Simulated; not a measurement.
# Ni2As4B4Fe2Mo, PBE: a self-consistent calculation at fixed positions

Program: an electronic-structure code (development build), plane waves with its own PAW datasets. The cell is a stack of two films. It was generated, and needn't be a real material.

## Input

Lengths are in Å, energies in eV and positions fractional. Keys for the starting density, mixing and convergence are left out.

```yaml
crystal:
  lattice:
    - [5.815892, 0.064225, -0.109336]
    - [0.322421, -2.956505, -0.043423]
    - [-0.173396, 0.115297, 9.543591]
  atoms:
    - { symbol: Ni, position: [0.108209, 0.07044, 0.416519] }
    - { symbol: Ni, position: [0.602393, 0.603275, 0.129136] }
    - { symbol: As, position: [0.249901, 0.058385, 0.070759] }
    - { symbol: As, position: [0.94065, 0.135032, 0.206032] }
    - { symbol: As, position: [0.755009, 0.581623, 0.497436] }
    - { symbol: As, position: [0.468661, 0.60336, 0.351307] }
    - { symbol: B, position: [0.569331, 0.160242, 0.736765] }
    - { symbol: B, position: [0.7753, 0.072601, 0.692085] }
    - { symbol: B, position: [0.469102, 0.183459, 0.947228] }
    - { symbol: B, position: [0.977755, 0.958913, 0.846647] }
    - { symbol: Fe, position: [0.997543, 0.422354, 0.639383] }
    - { symbol: Fe, position: [0.342778, 0.746693, 0.779528] }
    - { symbol: Mo, position: [0.726736, 0.553083, 0.898078] }
kpoints:
  mp_grid: { grid: [3, 6, 2], shift: [0.0, 0.5, 0.0] }
magnetization:
  spin_polarized: false
scf:
  occupations: { method: fermi_dirac }
  lower_state_search: "off"
hamiltonian:
  pseudopotentials: { kind: paw }
  xc: pbe
basis:
  ecutwfc: 420
```

## Result

- Free energy: -45633.8178 eV per cell, -3510.2937 eV per atom (its zero depends on the PAW datasets)
- Energy extrapolated to zero smearing: -45633.6612 eV per cell
- Valence electrons: 154
- k-points at the start of the run: 18
- Spin: not polarised

Electrons near each atom are the smooth valence density's integral over a sphere (radii in Å: Ni 1.38, As 1.40, B 1.15, Fe 1.40, Mo 1.40). The spheres may overlap, only waves up to 11 Å⁻¹ are summed, and the values aren't ionic charges.

| Atom | Electrons |
|---|---|
| Ni 1 | 17.72 |
| Ni 2 | 18.09 |
| As 3 | 14.51 |
| As 4 | 14.32 |
| As 5 | 14.91 |
| As 6 | 14.36 |
| B 7 | 3.81 |
| B 8 | 3.95 |
| B 9 | 3.38 |
| B 10 | 2.92 |
| Fe 11 | 16.64 |
| Fe 12 | 16.11 |
| Mo 13 | 13.43 |

Long-wave Fourier components of the smooth valence density, as its integral over the cell times exp(-iG·r), in electrons:

| h k l | d, Å | Re | Im |
|---|---|---|---|
| 0 0 1 | 9.536 | -2.62 | -9.58 |
| 1 0 0 | 5.786 | 2.33 | 4.82 |
| 1 0 -1 | 5.024 | -22.7 | -3.81 |
| 1 0 1 | 4.873 | -21.2 | 2.72 |
| 0 0 2 | 4.768 | -2.06 | -2.63 |
| 1 0 -2 | 3.743 | -4.39 | 16.1 |
| 1 0 2 | 3.619 | 13.0 | -3.70 |
| 0 0 3 | 3.179 | -13.9 | -27.1 |
| 0 1 0 | 2.959 | -12.9 | 7.95 |
| 2 0 0 | 2.893 | 5.07 | -6.14 |
| 0 1 -1 | 2.847 | 13.9 | 14.8 |
| 1 0 -3 | 2.827 | 31.8 | -34.4 |
| 0 1 1 | 2.806 | -0.51 | -7.03 |
| 2 0 -1 | 2.795 | 1.71 | 14.4 |

This state isn't known to be the ground state.
